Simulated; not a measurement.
# Ti2N2Br2, revPBE0: a self-consistent calculation at fixed positions

Program: an electronic-structure code (development build), plane waves with its own PAW datasets. The cell matches entry 1537489 of the Crystallography Open Database, at 0.987 times its volume per atom.

## Input

Lengths are in Å, energies in eV and positions fractional. Keys for the starting density, mixing and convergence are left out.

```yaml
crystal:
  lattice:
    - [3.909751, 0.0, 0.0]
    - [0.0, 3.33429, 0.0]
    - [0.0, 0.0, 8.295402]
  atoms:
    - { symbol: Ti, position: [0.0, 0.5, 0.08], spin: 1.0 }
    - { symbol: Ti, position: [0.5, 0.0, 0.92], spin: 1.0 }
    - { symbol: "N", position: [0.0, 0.0, 0.95] }
    - { symbol: "N", position: [0.5, 0.5, 0.05] }
    - { symbol: Br, position: [0.0, 0.0, 0.33] }
    - { symbol: Br, position: [0.5, 0.5, 0.67] }
kpoints:
  mp_grid: { grid: [3, 3, 1], shift: [0, 0, 0] }
magnetization:
  spin_polarized: true
scf:
  occupations: { method: fermi_dirac }
hamiltonian:
  pseudopotentials: { kind: paw }
  xc: revpbe0
basis:
  ecutwfc: 420
```

## Result

The hybrid ran on the mesh above. Its free energy and density were then corrected to a 5×5×2 mesh, by adding the change that a revPBE run showed between the two meshes.

- Free energy: -11357.9946 eV per cell, -1892.9991 eV per atom (its zero depends on the PAW datasets)
- Valence electrons: 48
- k-points at the start of the run: 4
- Spin: collinear, with every site's spin moment under 0.01 μB

Electrons near each atom are the smooth valence density's integral over a sphere (radii in Å: Ti 1.40, N 1.02, Br 1.40). The spheres may overlap, only waves up to 11 Å⁻¹ are summed, and the values aren't ionic charges.

| Atom | Electrons |
|---|---|
| Ti 1 | 11.63 |
| Ti 2 | 11.63 |
| N 3 | 5.11 |
| N 4 | 5.11 |
| Br 5 | 6.12 |
| Br 6 | 6.12 |

Long-wave Fourier components of the smooth valence density, as its integral over the cell times exp(-iG·r), in electrons:

| h k l | d, Å | Re | Im |
|---|---|---|---|
| 0 0 1 | 8.295 | 22.3 | 0.00 |
| 0 0 2 | 4.148 | 11.3 | 0.00 |
| 1 0 1 | 3.537 | 0.00 | -11.7 |
| 1 0 -1 | 3.537 | 0.00 | 11.7 |
| 0 1 1 | 3.094 | 0.00 | 3.84 |
| 0 1 -1 | 3.094 | 0.00 | -3.84 |
| 1 0 2 | 2.845 | 0.00 | -3.41 |
| 1 0 -2 | 2.845 | 0.00 | 3.41 |
| 0 0 3 | 2.765 | 9.71 | 0.00 |
| 0 1 2 | 2.599 | 0.00 | 17.7 |
| 0 1 -2 | 2.599 | 0.00 | -17.7 |
| 1 1 0 | 2.537 | -2.45 | 0.00 |
| 1 -1 0 | 2.537 | -2.45 | 0.00 |
| 1 1 1 | 2.426 | -6.56 | 0.00 |

This state isn't known to be the ground state. A hybrid can settle in a wrong state on a partly filled d or f shell, so these values are doubtful.
